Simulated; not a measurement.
# ClLuO4Tl2, PBE0: a self-consistent calculation at fixed positions

Program: an electronic-structure code (development build), plane waves with its own PAW datasets. The cell is a known structure type with other elements put in, at an estimated volume. It was generated, and needn't be a real material.

## Input

Lengths are in Å, energies in eV and positions fractional. Keys for the starting density, mixing and convergence are left out.

```yaml
crystal:
  lattice:
    - [3.815437, 0.0, 0.0]
    - [0.0, 3.815437, 0.0]
    - [0.0, 0.0, 8.838017]
  atoms:
    - { symbol: Cl, position: [0.0, 0.0, 0.5] }
    - { symbol: Lu, position: [0.0, 0.0, 0.0] }
    - { symbol: O, position: [0.5, 0.0, 0.848] }
    - { symbol: O, position: [0.0, 0.5, 0.848] }
    - { symbol: O, position: [0.5, 0.0, 0.152] }
    - { symbol: O, position: [0.0, 0.5, 0.152] }
    - { symbol: Tl, position: [0.5, 0.5, 0.7193] }
    - { symbol: Tl, position: [0.5, 0.5, 0.2807] }
kpoints:
  mp_grid: { grid: [3, 3, 1], shift: [0, 0, 0] }
magnetization:
  spin_polarized: false
scf:
  occupations: { method: fermi_dirac, width: 0.0146 }
hamiltonian:
  pseudopotentials: { kind: paw }
  xc: pbe0
basis:
  ecutwfc: 420
```

## Result

The hybrid ran on the mesh above. Its free energy and density were then corrected to a 5×5×2 mesh, by adding the change that a PBE run showed between the two meshes.

- Free energy: -40968.6546 eV per cell, -5121.0818 eV per atom (its zero depends on the PAW datasets)
- Valence electrons: 82
- k-points at the start of the run: 3
- Spin: not polarised

Electrons near each atom are the smooth valence density's integral over a sphere (radii in Å: Cl 1.28, Lu 1.40, O 0.95, Tl 1.40). The spheres may overlap, only waves up to 11 Å⁻¹ are summed, and the values aren't ionic charges.

| Atom | Electrons |
|---|---|
| Cl 1 | 6.13 |
| Lu 2 | 22.92 |
| O 3 | 5.67 |
| O 4 | 5.67 |
| O 5 | 5.67 |
| O 6 | 5.67 |
| Tl 7 | 11.19 |
| Tl 8 | 11.19 |

Long-wave Fourier components of the smooth valence density, as its integral over the cell times exp(-iG·r), in electrons:

| h k l | d, Å | Re | Im |
|---|---|---|---|
| 0 0 1 | 8.838 | 26.2 | 0.00 |
| 0 0 2 | 4.419 | 1.03 | 0.00 |
| 0 1 0 | 3.815 | 7.19 | 0.00 |
| 1 0 0 | 3.815 | 7.19 | 0.00 |
| 0 1 1 | 3.503 | 17.4 | 0.00 |
| 0 1 -1 | 3.503 | 17.4 | 0.00 |
| 1 0 1 | 3.503 | 17.4 | 0.00 |
| 1 0 -1 | 3.503 | 17.4 | 0.00 |
| 0 0 3 | 2.946 | 3.74 | 0.00 |
| 0 1 2 | 2.888 | 32.4 | 0.00 |
| 0 1 -2 | 2.888 | 32.4 | 0.00 |
| 1 0 2 | 2.888 | 32.4 | 0.00 |
| 1 0 -2 | 2.888 | 32.4 | 0.00 |
| 1 1 0 | 2.698 | 14.5 | 0.00 |

This state isn't known to be the ground state.
